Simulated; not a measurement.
# Ni2S2Ge2, r2SCAN with spin-orbit coupling: a self-consistent calculation at fixed positions

Program: an electronic-structure code (development build), plane waves with its own PAW datasets. The cell is a known structure type with other elements put in, at an estimated volume. It was generated, and needn't be a real material.

## Input

Lengths are in Å, energies in eV and positions fractional. Keys for the starting density, mixing and convergence are left out.

```yaml
crystal:
  lattice:
    - [3.515784, 0.0, 0.0]
    - [0.0, 3.515784, 0.0]
    - [0.0, 0.0, 7.775255]
  atoms:
    - { symbol: Ni, position: [0.0, 0.5, 0.276], spin: 2, spin_axis: [0.0, 0.0, 1.0] }
    - { symbol: Ni, position: [0.5, 0.0, 0.724], spin: -2, spin_axis: [0.0, 0.0, 1.0] }
    - { symbol: S, position: [0.0, 0.5, 0.622] }
    - { symbol: S, position: [0.5, 0.0, 0.378] }
    - { symbol: Ge, position: [0.0, 0.0, 0.0] }
    - { symbol: Ge, position: [0.5, 0.5, 0.0] }
kpoints:
  mp_grid: { grid: [5, 5, 3], shift: [0.0, 0.0, 0.5] }
magnetization:
  noncollinear: true
  spin_orbit: true
scf:
  occupations: { method: cold, width: 0.0119 }
hamiltonian:
  pseudopotentials: { kind: paw_fr }
  xc: r2scan
basis:
  ecutwfc: 500
```

## Result

- Free energy: -22096.7931 eV per cell, -3682.7989 eV per atom (its zero depends on the PAW datasets)
- Energy extrapolated to zero smearing: -22096.7931 eV per cell
- Valence electrons: 76
- k-points at the start of the run: 13
- Spin: spinor wavefunctions
- Total spin moment of the cell: about (0.0, 0.0, 0.0) μB

Electrons near each atom are the smooth valence density's integral over a sphere (radii in Å: Ni 1.38, S 1.32, Ge 1.40). The spheres may overlap, only waves up to 11 Å⁻¹ are summed, and the values aren't ionic charges. The spin moments are the program's own, under a smooth weight round each atom that overlaps its neighbours', so an atom can show some of a neighbour's spin and they needn't add up to the total.

| Atom | Electrons | Spin moment (x, y, z), μB |
|---|---|---|
| Ni 1 | 17.22 | 0.00, 0.00, 0.89 |
| Ni 2 | 17.22 | 0.00, 0.00, -0.89 |
| S 3 | 5.15 | 0.00, 0.00, -0.20 |
| S 4 | 5.15 | 0.00, 0.00, 0.20 |
| Ge 5 | 13.12 | 0.00, 0.00, 0.00 |
| Ge 6 | 13.12 | 0.00, 0.00, 0.00 |

Long-wave Fourier components of the smooth valence density, as its integral over the cell times exp(-iG·r), in electrons:

| h k l | d, Å | Re | Im |
|---|---|---|---|
| 0 0 1 | 7.775 | 12.8 | 0.00 |
| 0 0 2 | 3.888 | -6.30 | 0.00 |
| 0 1 1 | 3.204 | 0.00 | 23.6 |
| 0 1 -1 | 3.204 | 0.00 | -23.6 |
| 1 0 1 | 3.204 | 0.00 | -23.6 |
| 1 0 -1 | 3.204 | 0.00 | 23.6 |
| 0 1 2 | 2.608 | 0.00 | -4.11 |
| 0 1 -2 | 2.608 | 0.00 | 4.11 |
| 1 0 2 | 2.608 | 0.00 | 4.11 |
| 1 0 -2 | 2.608 | 0.00 | -4.11 |
| 0 0 3 | 2.592 | 32.0 | 0.00 |
| 1 1 0 | 2.486 | -10.8 | 0.00 |
| 1 -1 0 | 2.486 | -10.8 | 0.00 |
| 1 1 1 | 2.368 | 22.5 | 0.00 |

This state isn't known to be the ground state.
